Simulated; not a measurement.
# Cs2S8Au2, r2SCAN: a self-consistent calculation at fixed positions

Program: an electronic-structure code (development build), plane waves with its own PAW datasets. The cell is a known structure type with other elements put in, at an estimated volume. It was generated, and needn't be a real material.

## Input

Lengths are in Å, energies in eV and positions fractional. Keys for the starting density, mixing and convergence are left out.

```yaml
crystal:
  lattice:
    - [0.0, 6.991505, 0.0]
    - [6.991505, 0.0, 0.0]
    - [3.495753, 3.495753, -6.703021]
  atoms:
    - { symbol: Cs, position: [0.25, 0.25, 0.5] }
    - { symbol: Cs, position: [0.75, 0.75, 0.5] }
    - { symbol: S, position: [0.781, 0.281, 0.762] }
    - { symbol: S, position: [0.281, 0.457, 0.762] }
    - { symbol: S, position: [0.457, 0.957, 0.762] }
    - { symbol: S, position: [0.957, 0.781, 0.762] }
    - { symbol: S, position: [0.719, 0.543, 0.238] }
    - { symbol: S, position: [0.219, 0.719, 0.238] }
    - { symbol: S, position: [0.043, 0.219, 0.238] }
    - { symbol: S, position: [0.543, 0.043, 0.238] }
    - { symbol: Au, position: [0.5, 0.0, 0.0] }
    - { symbol: Au, position: [0.0, 0.5, 0.0] }
kpoints:
  mp_grid: { grid: [3, 3, 3], shift: [0.0, 0.0, 0.0] }
magnetization:
  spin_polarized: false
scf:
  occupations: { method: methfessel_paxton, width: 0.1171 }
  lower_state_search: "off"
hamiltonian:
  pseudopotentials: { kind: paw }
  xc: r2scan
basis:
  ecutwfc: 500
```

## Result

- Free energy: -44939.3041 eV per cell, -3744.9420 eV per atom (its zero depends on the PAW datasets)
- Energy extrapolated to zero smearing: -44939.3057 eV per cell
- Valence electrons: 104
- k-points at the start of the run: 6
- Spin: not polarised

Electrons near each atom are the smooth valence density's integral over a sphere (radii in Å: Cs 1.40, S 1.32, Au 1.40). The spheres may overlap, only waves up to 11 Å⁻¹ are summed, and the values aren't ionic charges.

| Atom | Electrons |
|---|---|
| Cs 1 | 6.75 |
| Cs 2 | 6.75 |
| S 3 | 5.17 |
| S 4 | 5.17 |
| S 5 | 5.17 |
| S 6 | 5.17 |
| S 7 | 5.17 |
| S 8 | 5.17 |
| S 9 | 5.17 |
| S 10 | 5.17 |
| Au 11 | 18.27 |
| Au 12 | 18.27 |

Long-wave Fourier components of the smooth valence density, as its integral over the cell times exp(-iG·r), in electrons:

| h k l | d, Å | Re | Im |
|---|---|---|---|
| 0 0 1 | 6.703 | 23.1 | 0.00 |
| 1 1 1 | 4.944 | -29.3 | 0.00 |
| 1 -1 0 | 4.944 | -29.3 | 0.00 |
| 1 1 0 | 3.979 | -38.0 | 0.00 |
| 1 1 2 | 3.979 | -38.0 | 0.00 |
| 1 -1 1 | 3.979 | -38.0 | 0.00 |
| 1 -1 -1 | 3.979 | -38.0 | 0.00 |
| 0 2 1 | 3.496 | 22.5 | 0.00 |
| 2 0 1 | 3.496 | 22.5 | 0.00 |
| 0 0 2 | 3.352 | 8.61 | 0.00 |
| 0 2 0 | 3.100 | 16.7 | 0.00 |
| 0 2 2 | 3.100 | 16.7 | 0.00 |
| 2 0 0 | 3.100 | 16.7 | 0.00 |
| 2 0 2 | 3.100 | 16.7 | 0.00 |

This state isn't known to be the ground state.
